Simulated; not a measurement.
# F6ReNa2, a composed functional: a self-consistent calculation at fixed positions

Program: an electronic-structure code (development build), plane waves with its own PAW datasets. The cell is a known structure type with other elements put in, at an estimated volume. It was generated, and needn't be a real material.

## Input

Lengths are in Å, energies in eV and positions fractional. Keys for the starting density, mixing and convergence are left out.

```yaml
crystal:
  lattice:
    - [2.76178856, 4.78355397, 0.0]
    - [-2.76178856, 4.78355397, 0.0]
    - [0.0, 0.0, 4.33223502]
  atoms:
    - { symbol: F, position: [0.1617, 0.6766, 0.7724] }
    - { symbol: F, position: [0.1617, 0.1617, 0.7724] }
    - { symbol: F, position: [0.6766, 0.1617, 0.7724] }
    - { symbol: F, position: [0.8383, 0.3234, 0.2276] }
    - { symbol: F, position: [0.3234, 0.8383, 0.2276] }
    - { symbol: F, position: [0.8383, 0.8383, 0.2276] }
    - { symbol: Re, position: [0.0, 0.0, 0.0] }
    - { symbol: Na, position: [0.3333, 0.3334, 0.3007] }
    - { symbol: Na, position: [0.6667, 0.6666, 0.6993] }
kpoints:
  mp_grid: { grid: [4, 4, 4], shift: [0.0, 0.0, 0.0] }
magnetization:
  spin_polarized: false
scf:
  occupations: { method: fermi_dirac, width: 0.1128 }
  lower_state_search: "off"
hamiltonian:
  pseudopotentials: { kind: paw }
  xc: { exchange: { b88: 0.45, pbe: 0.55 }, correlation: lyp }
basis:
  ecutwfc: 420
```

## Result

- Free energy: -18710.9597 eV per cell, -2078.9955 eV per atom (its zero depends on the PAW datasets)
- Energy extrapolated to zero smearing: -18710.7494 eV per cell
- Valence electrons: 75
- k-points at the start of the run: 24
- Spin: not polarised

Electrons near each atom are the smooth valence density's integral over a sphere (radii in Å: F 0.96, Re 1.40, Na 1.40). The spheres may overlap, only waves up to 11 Å⁻¹ are summed, and the values aren't ionic charges.

| Atom | Electrons |
|---|---|
| F 1 | 6.81 |
| F 2 | 6.81 |
| F 3 | 6.81 |
| F 4 | 6.81 |
| F 5 | 6.81 |
| F 6 | 6.81 |
| Re 7 | 15.58 |
| Na 8 | 8.13 |
| Na 9 | 8.13 |

Long-wave Fourier components of the smooth valence density, as its integral over the cell times exp(-iG·r), in electrons:

| h k l | d, Å | Re | Im |
|---|---|---|---|
| 0 1 0 | 4.784 | 11.5 | 0.00 |
| 1 0 0 | 4.784 | 11.5 | 0.00 |
| 1 1 0 | 4.784 | 11.5 | 0.00 |
| 0 0 1 | 4.332 | 11.3 | 0.00 |
| 0 1 1 | 3.211 | 9.61 | 0.00 |
| 0 1 -1 | 3.211 | 13.8 | 0.00 |
| 1 0 1 | 3.211 | 9.60 | 0.00 |
| 1 0 -1 | 3.211 | 13.8 | 0.00 |
| 1 1 1 | 3.211 | 13.8 | 0.00 |
| 1 1 -1 | 3.211 | 9.60 | 0.00 |
| 1 2 0 | 2.762 | 9.92 | 0.00 |
| 1 -1 0 | 2.762 | 9.92 | 0.00 |
| 2 1 0 | 2.762 | 9.92 | 0.00 |
| 0 2 0 | 2.392 | -13.8 | 0.00 |

This state isn't known to be the ground state.
